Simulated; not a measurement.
# Pd2YbSi2, PBE: a self-consistent calculation at fixed positions

Program: an electronic-structure code (development build), plane waves with its own PAW datasets. The cell is strained, with displaced atoms. It was generated, and needn't be a real material.

## Input

Lengths are in Å, energies in eV and positions fractional. Keys for the starting density, mixing and convergence are left out.

```yaml
crystal:
  lattice:
    - [0.011401, 4.090328, -0.005947]
    - [4.095146, 0.011401, 0.005911]
    - [2.046153, 2.058028, -4.924169]
  atoms:
    - { symbol: Pd, position: [0.748005, 0.248409, 0.503067] }
    - { symbol: Pd, position: [0.253299, 0.736108, 0.508481] }
    - { symbol: Yb, position: [0.014394, 0.991136, 0.996506] }
    - { symbol: Si, position: [0.383284, 0.373616, 0.245686] }
    - { symbol: Si, position: [0.619807, 0.629609, 0.752612] }
kpoints:
  mp_grid: { grid: [5, 5, 4], shift: [0.0, 0.0, 0.5] }
magnetization:
  spin_polarized: false
scf:
  occupations: { method: fermi_dirac }
  lower_state_search: "off"
hamiltonian:
  pseudopotentials: { kind: paw }
  xc: pbe
basis:
  ecutwfc: 420
```

## Result

- Free energy: -29016.3913 eV per cell, -5803.2783 eV per atom (its zero depends on the PAW datasets)
- Energy extrapolated to zero smearing: -29016.3044 eV per cell
- Valence electrons: 68
- k-points at the start of the run: 50
- Spin: not polarised

Electrons near each atom are the smooth valence density's integral over a sphere (radii in Å: Pd 1.40, Yb 1.40, Si 1.40). The spheres may overlap, only waves up to 11 Å⁻¹ are summed, and the values aren't ionic charges.

| Atom | Electrons |
|---|---|
| Pd 1 | 17.68 |
| Pd 2 | 17.68 |
| Yb 3 | 22.04 |
| Si 4 | 3.77 |
| Si 5 | 3.87 |

Long-wave Fourier components of the smooth valence density, as its integral over the cell times exp(-iG·r), in electrons:

| h k l | d, Å | Re | Im |
|---|---|---|---|
| 0 0 1 | 4.924 | -9.78 | 1.55 |
| 0 1 0 | 3.785 | 14.9 | 1.01 |
| 1 0 1 | 3.781 | 16.9 | -1.30 |
| 0 1 1 | 3.777 | 16.3 | 1.46 |
| 1 0 0 | 3.773 | 15.3 | -1.65 |
| 1 1 1 | 2.902 | -4.66 | -0.42 |
| 1 -1 0 | 2.886 | -4.76 | -1.13 |
| 0 1 -1 | 2.565 | 16.7 | 0.58 |
| 1 0 2 | 2.564 | 14.6 | -0.61 |
| 0 1 2 | 2.558 | 15.4 | 1.47 |
| 1 0 -1 | 2.557 | 15.4 | -1.67 |
| 1 1 2 | 2.500 | 34.2 | -0.41 |
| 1 1 0 | 2.500 | 34.2 | 0.37 |
| 1 -1 1 | 2.494 | 33.8 | -3.53 |

This state isn't known to be the ground state.
